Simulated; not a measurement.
# Cu2O2, r2SCAN +U: a self-consistent calculation at fixed positions

Program: an electronic-structure code (development build), plane waves with its own PAW datasets. The cell is a known structure type with other elements put in, at an estimated volume. It was generated, and needn't be a real material.

## Input

Lengths are in Å, energies in eV and positions fractional. Keys for the starting density, mixing and convergence are left out.

```yaml
crystal:
  lattice:
    - [4.25826422, 2.12913211, 2.12913211]
    - [2.12913211, 4.25826422, 2.12913211]
    - [2.12913211, 2.12913211, 4.25826422]
  atoms:
    - { symbol: Cu, position: [0.0, 0.0, 0.0], spin: 1.0 }
    - { symbol: Cu, position: [0.5, 0.5, 0.5], spin: -1.0 }
    - { symbol: O, position: [0.25, 0.25, 0.25] }
    - { symbol: O, position: [0.75, 0.75, 0.75] }
kpoints:
  mp_grid: { grid: [7, 7, 7], shift: [0.5, 0.5, 0.5] }
magnetization:
  spin_polarized: true
scf:
  occupations: { method: fermi_dirac, width: 0.0137 }
hamiltonian:
  pseudopotentials: { kind: paw }
  xc: r2scan
  hubbard:
    projectors: all-electron-ortho-atomic
    sites: [{ species: Cu, l: d, u_eff: 6.69 }]
basis:
  ecutwfc: 500
```

## Result

- Free energy: -14394.5335 eV per cell, -3598.6334 eV per atom (its zero depends on the PAW datasets)
- Energy extrapolated to zero smearing: -14394.5335 eV per cell
- Valence electrons: 50
- k-points at the start of the run: 172 (the crystal's symmetry wasn't imposed)
- Spin: collinear
- Total spin moment of the cell: about 0.0 μB

Electrons near each atom are the smooth valence density's integral over a sphere (radii in Å: Cu 1.40, O 0.95). The spheres may overlap, only waves up to 11 Å⁻¹ are summed, and the values aren't ionic charges. The spin moments are the program's own, from other spheres that don't overlap.

| Atom | Electrons | Spin moment, μB |
|---|---|---|
| Cu 1 | 18.42 | 0.78 |
| Cu 2 | 18.42 | -0.78 |
| O 3 | 5.71 | 0.00 |
| O 4 | 5.71 | 0.00 |

Long-wave Fourier components of the smooth valence density, as its integral over the cell times exp(-iG·r), in electrons:

| h k l | d, Å | Re | Im |
|---|---|---|---|
| 0 1 0 | 2.568 | -0.07 | 0.00 |
| 1 0 0 | 2.568 | 0.07 | 0.00 |
| 2 2 2 | 2.458 | 18.4 | 0.00 |
| 0 1 1 | 2.458 | 18.4 | 0.00 |
| 1 0 1 | 2.458 | 18.4 | 0.00 |
| 1 1 0 | 2.458 | 18.4 | 0.00 |
| 1 1 2 | 2.129 | 30.3 | 0.00 |
| 1 2 1 | 2.129 | 30.4 | 0.00 |
| 2 1 1 | 2.129 | 30.4 | 0.00 |
| 1 2 2 | 1.954 | -0.08 | 0.00 |
| 2 1 2 | 1.954 | 0.08 | 0.00 |
| 2 3 2 | 1.639 | -0.17 | 0.00 |
| 3 2 2 | 1.639 | 0.17 | 0.00 |
| 2 3 3 | 1.506 | 20.9 | 0.00 |

This state isn't known to be the ground state.
